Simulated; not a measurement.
# Ge2Ag2Ba, PBE: a self-consistent calculation at fixed positions

Program: an electronic-structure code (development build), plane waves with its own PAW datasets. The cell is a slab in vacuum. It was generated, and needn't be a real material.

## Input

Lengths are in Å, energies in eV and positions fractional. Keys for the starting density, mixing and convergence are left out.

```yaml
crystal:
  lattice:
    - [4.666459, 0.0, 0.0]
    - [-2.718007, 6.117598, 0.0]
    - [0.0, 0.0, 16.516956]
  atoms:
    - { symbol: Ge, position: [0.718281, 0.464169, 0.224849] }
    - { symbol: Ge, position: [0.406635, 0.791369, 0.033918] }
    - { symbol: Ag, position: [0.797136, 0.565601, 0.06582] }
    - { symbol: Ag, position: [0.331296, 0.695302, 0.196373] }
    - { symbol: Ba, position: [0.061796, 0.128941, 0.132632] }
kpoints:
  mp_grid: { grid: [4, 3, 1], shift: [0.0, 0.0, 0.0] }
magnetization:
  spin_polarized: false
scf:
  occupations: { method: fermi_dirac }
  lower_state_search: "off"
hamiltonian:
  pseudopotentials: { kind: paw }
  xc: pbe
basis:
  ecutwfc: 420
```

## Result

- Free energy: -29719.1135 eV per cell, -5943.8227 eV per atom (its zero depends on the PAW datasets)
- Energy extrapolated to zero smearing: -29719.0358 eV per cell
- Valence electrons: 76
- k-points at the start of the run: 7
- Spin: not polarised

Electrons near each atom are the smooth valence density's integral over a sphere (radii in Å: Ge 1.40, Ag 1.40, Ba 1.40). The spheres may overlap, only waves up to 11 Å⁻¹ are summed, and the values aren't ionic charges.

| Atom | Electrons |
|---|---|
| Ge 1 | 12.63 |
| Ge 2 | 12.61 |
| Ag 3 | 18.00 |
| Ag 4 | 17.98 |
| Ba 5 | 7.34 |

Long-wave Fourier components of the smooth valence density, as its integral over the cell times exp(-iG·r), in electrons:

| h k l | d, Å | Re | Im |
|---|---|---|---|
| 0 0 1 | 16.517 | 45.3 | -48.7 |
| 0 0 2 | 8.258 | -3.20 | -42.2 |
| 0 1 0 | 6.118 | -25.5 | 27.0 |
| 0 1 1 | 5.737 | 2.18 | 38.6 |
| 0 1 -1 | 5.737 | -25.3 | 0.03 |
| 0 0 3 | 5.506 | -10.1 | -7.51 |
| 0 1 2 | 4.916 | 21.3 | 18.2 |
| 0 1 -2 | 4.916 | -5.89 | -6.25 |
| 1 -1 0 | 4.446 | -12.2 | -5.30 |
| 1 -1 1 | 4.293 | -9.92 | 4.15 |
| 1 -1 -1 | 4.293 | -3.55 | -10.3 |
| 1 0 0 | 4.264 | -9.71 | 4.09 |
| 0 0 4 | 4.129 | 13.0 | -1.07 |
| 1 0 1 | 4.129 | -3.19 | 9.06 |

This state isn't known to be the ground state.
